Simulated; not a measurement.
# FeSnAg2Se4Mn, a composed functional: a self-consistent calculation at fixed positions

Program: an electronic-structure code (development build), plane waves with its own PAW datasets. The cell is a crystal's, with a point defect. It was generated, and needn't be a real material.

## Input

Lengths are in Å, energies in eV and positions fractional. Keys for the starting density, mixing and convergence are left out.

```yaml
crystal:
  lattice:
    - [-0.006755, 6.162092, 0.009002]
    - [6.123433, -0.006755, 0.012996]
    - [3.045931, 3.069075, -5.885667]
  atoms:
    - { symbol: Fe, position: [0.035761, 0.037649, 0.002859] }
    - { symbol: Sn, position: [0.54587, 0.532556, 0.95702] }
    - { symbol: Ag, position: [0.242453, 0.714165, 0.512225] }
    - { symbol: Ag, position: [0.72738, 0.216697, 0.55952] }
    - { symbol: Se, position: [0.384815, 0.413547, 0.741135] }
    - { symbol: Se, position: [0.663224, 0.128273, 0.223797] }
    - { symbol: Se, position: [0.898319, 0.944772, 0.712187] }
    - { symbol: Se, position: [0.109114, 0.60296, 0.273663] }
    - { symbol: Mn, position: [0.465154, 0.041982, 0.011769] }
kpoints:
  mp_grid: { grid: [4, 4, 3], shift: [0.0, 0.5, 0.5] }
magnetization:
  spin_polarized: false
scf:
  occupations: { method: gaussian, width: 0.0304 }
  lower_state_search: "off"
hamiltonian:
  pseudopotentials: { kind: paw }
  xc: { exchange: { slater: 0.79, rpw86: 0.21 }, correlation: pbe }
basis:
  ecutwfc: 420
```

## Result

- Free energy: -50543.0055 eV per cell, -5615.8895 eV per atom (its zero depends on the PAW datasets)
- Energy extrapolated to zero smearing: -50543.0017 eV per cell
- Valence electrons: 147
- k-points at the start of the run: 24
- Spin: not polarised

Electrons near each atom are the smooth valence density's integral over a sphere (radii in Å: Fe 1.40, Sn 1.40, Ag 1.40, Se 1.40, Mn 1.40). The spheres may overlap, only waves up to 11 Å⁻¹ are summed, and the values aren't ionic charges.

| Atom | Electrons |
|---|---|
| Fe 1 | 15.27 |
| Sn 2 | 12.23 |
| Ag 3 | 18.08 |
| Ag 4 | 18.37 |
| Se 5 | 15.22 |
| Se 6 | 14.94 |
| Se 7 | 15.23 |
| Se 8 | 14.89 |
| Mn 9 | 14.27 |

Long-wave Fourier components of the smooth valence density, as its integral over the cell times exp(-iG·r), in electrons:

| h k l | d, Å | Re | Im |
|---|---|---|---|
| 0 0 1 | 5.897 | 2.80 | 9.20 |
| 1 0 0 | 5.468 | -7.15 | -0.79 |
| 1 0 1 | 5.455 | -14.7 | -5.97 |
| 0 1 0 | 5.444 | 14.9 | -8.64 |
| 0 1 1 | 5.425 | 21.7 | -10.1 |
| 1 -1 0 | 4.348 | -18.1 | 6.74 |
| 1 1 1 | 4.339 | -19.6 | -2.11 |
| 1 1 0 | 3.503 | 44.5 | 43.4 |
| 1 -1 1 | 3.501 | 30.9 | 32.7 |
| 1 -1 -1 | 3.498 | 37.2 | -52.2 |
| 1 1 2 | 3.486 | 31.8 | -53.9 |
| 1 0 -1 | 3.318 | -8.60 | 4.76 |
| 0 1 -1 | 3.314 | 11.1 | -7.27 |
| 1 0 2 | 3.310 | 3.52 | -8.07 |

This state isn't known to be the ground state.
